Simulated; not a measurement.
# Lu4Br4O4, BLYP: a self-consistent calculation at fixed positions

Program: an electronic-structure code (development build), plane waves with its own PAW datasets. The cell is disordered. It was generated, and needn't be a real material.

## Input

Lengths are in Å, energies in eV and positions fractional. Keys for the starting density, mixing and convergence are left out.

```yaml
crystal:
  lattice:
    - [5.956051, -0.852655, -0.454982]
    - [-0.452498, 8.12266, 0.493826]
    - [0.711193, -0.395684, 5.516502]
  atoms:
    - { symbol: Lu, position: [0.916678, 0.04162, 0.673012] }
    - { symbol: Lu, position: [0.340038, 0.634299, 0.268444] }
    - { symbol: Lu, position: [0.871294, 0.642705, 0.931486] }
    - { symbol: Lu, position: [0.713348, 0.378613, 0.434971] }
    - { symbol: Br, position: [0.717416, 0.946059, 0.183612] }
    - { symbol: Br, position: [0.063206, 0.328133, 0.025498] }
    - { symbol: Br, position: [0.183266, 0.057519, 0.185328] }
    - { symbol: Br, position: [0.360487, 0.892786, 0.838794] }
    - { symbol: O, position: [0.602791, 0.75445, 0.629431] }
    - { symbol: O, position: [0.555761, 0.163027, 0.073058] }
    - { symbol: O, position: [0.431616, 0.523788, 0.743356] }
    - { symbol: O, position: [0.12139, 0.447674, 0.648438] }
kpoints:
  mp_grid: { grid: [3, 3, 3], shift: [0.0, 0.0, 0.5] }
magnetization:
  spin_polarized: false
scf:
  occupations: { method: gaussian, width: 0.0486 }
  lower_state_search: "off"
hamiltonian:
  pseudopotentials: { kind: paw }
  xc: blyp
total_charge: -1
basis:
  ecutwfc: 420
```

## Result

- Free energy: -72463.6606 eV per cell, -6038.6384 eV per atom (its zero depends on the PAW datasets)
- Energy extrapolated to zero smearing: -72463.6509 eV per cell
- Valence electrons: 153
- k-points at the start of the run: 14
- Spin: not polarised

Electrons near each atom are the smooth valence density's integral over a sphere (radii in Å: Lu 1.40, Br 1.40, O 0.95). The spheres may overlap, only waves up to 11 Å⁻¹ are summed, and the values aren't ionic charges.

| Atom | Electrons |
|---|---|
| Lu 1 | 22.68 |
| Lu 2 | 22.66 |
| Lu 3 | 22.71 |
| Lu 4 | 22.67 |
| Br 5 | 6.21 |
| Br 6 | 6.22 |
| Br 7 | 6.23 |
| Br 8 | 6.17 |
| O 9 | 5.46 |
| O 10 | 5.46 |
| O 11 | 5.38 |
| O 12 | 5.45 |

Long-wave Fourier components of the smooth valence density, as its integral over the cell times exp(-iG·r), in electrons:

| h k l | d, Å | Re | Im |
|---|---|---|---|
| 0 1 0 | 7.985 | -19.0 | 11.6 |
| 1 0 0 | 5.902 | 9.34 | 23.0 |
| 0 0 1 | 5.566 | -2.64 | 3.38 |
| 1 -1 0 | 5.276 | 1.00 | 10.5 |
| 0 1 -1 | 4.578 | 4.26 | 2.25 |
| 0 1 1 | 4.554 | 2.27 | 35.4 |
| 1 1 0 | 4.349 | 26.5 | -4.21 |
| 1 0 1 | 4.174 | -8.31 | 17.9 |
| 0 2 0 | 3.993 | 17.7 | -23.9 |
| 1 -1 1 | 3.942 | -0.61 | 6.79 |
| 1 0 -1 | 3.935 | 25.7 | -35.2 |
| 1 -1 -1 | 3.725 | 0.92 | -37.0 |
| 1 -2 0 | 3.663 | 28.8 | 8.36 |
| 1 1 1 | 3.496 | -43.1 | -5.20 |

This state isn't known to be the ground state.
